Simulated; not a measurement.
# Ca3NPB2Ag2Ba, r2SCAN: a self-consistent calculation at fixed positions

Program: an electronic-structure code (development build), plane waves with its own PAW datasets. The cell is a stack of two films. It was generated, and needn't be a real material.

## Input

Lengths are in Å, energies in eV and positions fractional. Keys for the starting density, mixing and convergence are left out.

```yaml
crystal:
  lattice:
    - [4.700498, -0.131002, 0.148435]
    - [-0.131002, 4.616321, 0.135818]
    - [0.339208, 0.310374, 10.371051]
  atoms:
    - { symbol: Ca, position: [0.036231, 0.461143, 0.12567] }
    - { symbol: Ca, position: [0.034657, 0.957638, 0.381301] }
    - { symbol: Ca, position: [0.541819, 0.961126, 0.128349] }
    - { symbol: "N", position: [0.029735, 0.97071, 0.124333] }
    - { symbol: P, position: [0.535715, 0.459103, 0.383141] }
    - { symbol: B, position: [0.721437, 0.796845, 0.931938] }
    - { symbol: B, position: [0.726038, 0.793407, 0.727832] }
    - { symbol: Ag, position: [0.222934, 0.787039, 0.609072] }
    - { symbol: Ag, position: [0.718549, 0.295611, 0.611548] }
    - { symbol: Ba, position: [0.220369, 0.300035, 0.829549] }
kpoints:
  mp_grid: { grid: [4, 4, 2], shift: [0.0, 0.5, 0.0] }
magnetization:
  spin_polarized: false
scf:
  occupations: { method: fermi_dirac }
  lower_state_search: "off"
hamiltonian:
  pseudopotentials: { kind: paw }
  xc: r2scan
basis:
  ecutwfc: 500
```

## Result

- Free energy: -28093.5364 eV per cell, -2809.3536 eV per atom (its zero depends on the PAW datasets)
- Energy extrapolated to zero smearing: -28093.4772 eV per cell
- Valence electrons: 94
- k-points at the start of the run: 16
- Spin: not polarised

Electrons near each atom are the smooth valence density's integral over a sphere (radii in Å: Ca 1.40, N 1.02, P 1.39, B 1.15, Ag 1.40, Ba 1.40). The spheres may overlap, only waves up to 11 Å⁻¹ are summed, and the values aren't ionic charges.

| Atom | Electrons |
|---|---|
| Ca 1 | 8.60 |
| Ca 2 | 8.39 |
| Ca 3 | 8.69 |
| N 4 | 4.75 |
| P 5 | 4.24 |
| B 6 | 2.29 |
| B 7 | 2.26 |
| Ag 8 | 18.02 |
| Ag 9 | 18.02 |
| Ba 10 | 7.37 |

Long-wave Fourier components of the smooth valence density, as its integral over the cell times exp(-iG·r), in electrons:

| h k l | d, Å | Re | Im |
|---|---|---|---|
| 0 0 1 | 10.340 | -15.4 | 8.90 |
| 0 0 2 | 5.170 | 2.34 | -34.3 |
| 1 0 0 | 4.687 | 8.33 | -2.98 |
| 0 1 0 | 4.604 | 6.93 | 0.70 |
| 1 0 1 | 4.380 | 1.75 | -6.11 |
| 0 1 1 | 4.307 | 3.80 | -8.51 |
| 1 0 -1 | 4.166 | 0.01 | 4.88 |
| 0 1 -1 | 4.112 | -2.66 | 5.49 |
| 1 0 2 | 3.594 | 3.21 | 1.84 |
| 0 1 2 | 3.550 | 3.38 | 1.76 |
| 0 0 3 | 3.447 | 3.68 | 5.68 |
| 1 -1 0 | 3.386 | -18.0 | -7.92 |
| 1 0 -2 | 3.363 | -2.89 | 0.60 |
| 0 1 -2 | 3.337 | -1.74 | 2.56 |

This state isn't known to be the ground state.
